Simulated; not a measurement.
# Cl4PdK2, a composed functional: a self-consistent calculation at fixed positions

Program: an electronic-structure code (development build), plane waves with its own PAW datasets. The cell is a known structure type with other elements put in, then strained and with its atoms displaced. It was generated, and needn't be a real material.

## Input

Lengths are in Å, energies in eV and positions fractional. Keys for the starting density, mixing and convergence are left out.

```yaml
crystal:
  lattice:
    - [7.103764, -0.030609, 0.030691]
    - [-0.030609, 7.223013, -0.02427]
    - [0.01785, -0.014115, 4.234048]
  atoms:
    - { symbol: Cl, position: [0.234536, 0.232468, 0.002174] }
    - { symbol: Cl, position: [0.773289, 0.235612, 0.01301] }
    - { symbol: Cl, position: [0.768792, 0.769063, 0.99409] }
    - { symbol: Cl, position: [0.230684, 0.771979, 0.008586] }
    - { symbol: Pd, position: [0.012354, 0.991189, 0.996968] }
    - { symbol: K, position: [0.501998, 0.004843, 0.496874] }
    - { symbol: K, position: [0.993927, 0.506128, 0.496907] }
kpoints:
  mp_grid: { grid: [3, 3, 4], shift: [0.0, 0.5, 0.5] }
magnetization:
  spin_polarized: false
scf:
  occupations: { method: gaussian, width: 0.0278 }
  lower_state_search: "off"
hamiltonian:
  pseudopotentials: { kind: paw }
  xc: { exchange: rpbe, correlation: vwn5 }
basis:
  ecutwfc: 420
```

## Result

- Free energy: -14575.3703 eV per cell, -2082.1958 eV per atom (its zero depends on the PAW datasets)
- Energy extrapolated to zero smearing: -14575.3703 eV per cell
- Valence electrons: 64
- k-points at the start of the run: 18
- Spin: not polarised

Electrons near each atom are the smooth valence density's integral over a sphere (radii in Å: Cl 1.28, Pd 1.40, K 1.40). The spheres may overlap, only waves up to 11 Å⁻¹ are summed, and the values aren't ionic charges.

| Atom | Electrons |
|---|---|
| Cl 1 | 6.27 |
| Cl 2 | 6.24 |
| Cl 3 | 6.27 |
| Cl 4 | 6.33 |
| Pd 5 | 17.34 |
| K 6 | 7.81 |
| K 7 | 7.81 |

Long-wave Fourier components of the smooth valence density, as its integral over the cell times exp(-iG·r), in electrons:

| h k l | d, Å | Re | Im |
|---|---|---|---|
| 0 1 0 | 7.223 | 19.3 | 0.90 |
| 1 0 0 | 7.103 | 19.4 | -0.89 |
| 1 -1 0 | 5.086 | 1.42 | -2.88 |
| 1 1 0 | 5.043 | 1.47 | -0.27 |
| 0 0 1 | 4.234 | 21.4 | -0.55 |
| 0 1 -1 | 3.663 | 15.5 | 0.45 |
| 1 0 1 | 3.651 | 15.2 | -1.16 |
| 0 1 1 | 3.642 | 14.8 | 0.83 |
| 1 0 -1 | 3.623 | 15.2 | -1.50 |
| 0 2 0 | 3.611 | 7.44 | 1.15 |
| 2 0 0 | 3.552 | 7.47 | -1.34 |
| 1 -1 1 | 3.271 | 23.3 | -0.21 |
| 1 1 1 | 3.245 | 23.1 | -0.84 |
| 1 1 -1 | 3.240 | 23.2 | -0.50 |

This state isn't known to be the ground state.
